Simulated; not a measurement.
# Pt7Sb4Sr3, PBE: a self-consistent calculation at fixed positions

Program: an electronic-structure code (development build), plane waves with its own PAW datasets. The cell is a known structure type with other elements put in, then strained and with its atoms displaced. It was generated, and needn't be a real material.

## Input

Lengths are in Å, energies in eV and positions fractional. Keys for the starting density, mixing and convergence are left out.

```yaml
crystal:
  lattice:
    - [0.06042, 4.2567, -0.161794]
    - [8.386821, -2.012384, 0.118637]
    - [-1.791191, 2.408554, -7.933942]
  atoms:
    - { symbol: Pt, position: [0.064481, 0.705693, 0.666369] }
    - { symbol: Pt, position: [0.96032, 0.277259, 0.339586] }
    - { symbol: Sb, position: [0.174188, 0.335238, 0.972817] }
    - { symbol: Sb, position: [0.797009, 0.680556, 0.993781] }
    - { symbol: Pt, position: [0.296658, 0.580844, 0.865289] }
    - { symbol: Pt, position: [0.646404, 0.410506, 0.176139] }
    - { symbol: Sr, position: [0.23935, 0.668027, 0.292695] }
    - { symbol: Sr, position: [0.795415, 0.352156, 0.691022] }
    - { symbol: Pt, position: [0.486115, 0.482521, 0.478955] }
    - { symbol: Sr, position: [0.47294, 0.990973, 0.993442] }
    - { symbol: Sb, position: [0.387883, 0.165344, 0.398589] }
    - { symbol: Sb, position: [0.616689, 0.861475, 0.586394] }
    - { symbol: Pt, position: [0.154888, 0.073426, 0.740186] }
    - { symbol: Pt, position: [0.837502, 0.94278, 0.27402] }
kpoints:
  mp_grid: { grid: [5, 3, 3], shift: [0.5, 0.0, 0.5] }
magnetization:
  spin_polarized: false
scf:
  occupations: { method: fermi_dirac }
  lower_state_search: "off"
hamiltonian:
  pseudopotentials: { kind: paw }
  xc: pbe
basis:
  ecutwfc: 420
```

## Result

- Free energy: -124235.7753 eV per cell, -8873.9840 eV per atom (its zero depends on the PAW datasets)
- Energy extrapolated to zero smearing: -124235.6532 eV per cell
- Valence electrons: 216
- k-points at the start of the run: 23
- Spin: not polarised

Electrons near each atom are the smooth valence density's integral over a sphere (radii in Å: Pt 1.40, Sb 1.40, Sr 1.40). The spheres may overlap, only waves up to 11 Å⁻¹ are summed, and the values aren't ionic charges.

| Atom | Electrons |
|---|---|
| Pt 1 | 17.17 |
| Pt 2 | 17.39 |
| Sb 3 | 13.54 |
| Sb 4 | 13.60 |
| Pt 5 | 17.51 |
| Pt 6 | 17.34 |
| Sr 7 | 8.28 |
| Sr 8 | 8.34 |
| Pt 9 | 17.25 |
| Sr 10 | 8.13 |
| Sb 11 | 13.56 |
| Sb 12 | 13.30 |
| Pt 13 | 17.04 |
| Pt 14 | 17.05 |

Long-wave Fourier components of the smooth valence density, as its integral over the cell times exp(-iG·r), in electrons:

| h k l | d, Å | Re | Im |
|---|---|---|---|
| 0 1 0 | 8.185 | -20.0 | -4.17 |
| 0 0 1 | 7.827 | -11.1 | -2.25 |
| 0 1 -1 | 6.455 | 12.4 | 5.12 |
| 0 1 1 | 5.097 | -35.9 | 5.59 |
| 0 2 0 | 4.092 | 2.20 | 2.96 |
| 1 -1 1 | 4.067 | 3.42 | -5.11 |
| 1 0 1 | 4.033 | 37.9 | 5.11 |
| 0 2 -1 | 4.031 | -20.0 | -5.13 |
| 1 0 0 | 4.000 | 2.58 | -5.27 |
| 0 0 2 | 3.914 | -9.80 | 13.4 |
| 0 1 -2 | 3.901 | -40.4 | 8.40 |
| 1 -1 0 | 3.815 | 18.3 | 4.79 |
| 1 -1 2 | 3.433 | -16.4 | 13.7 |
| 1 1 0 | 3.407 | 2.43 | 4.92 |

This state isn't known to be the ground state.
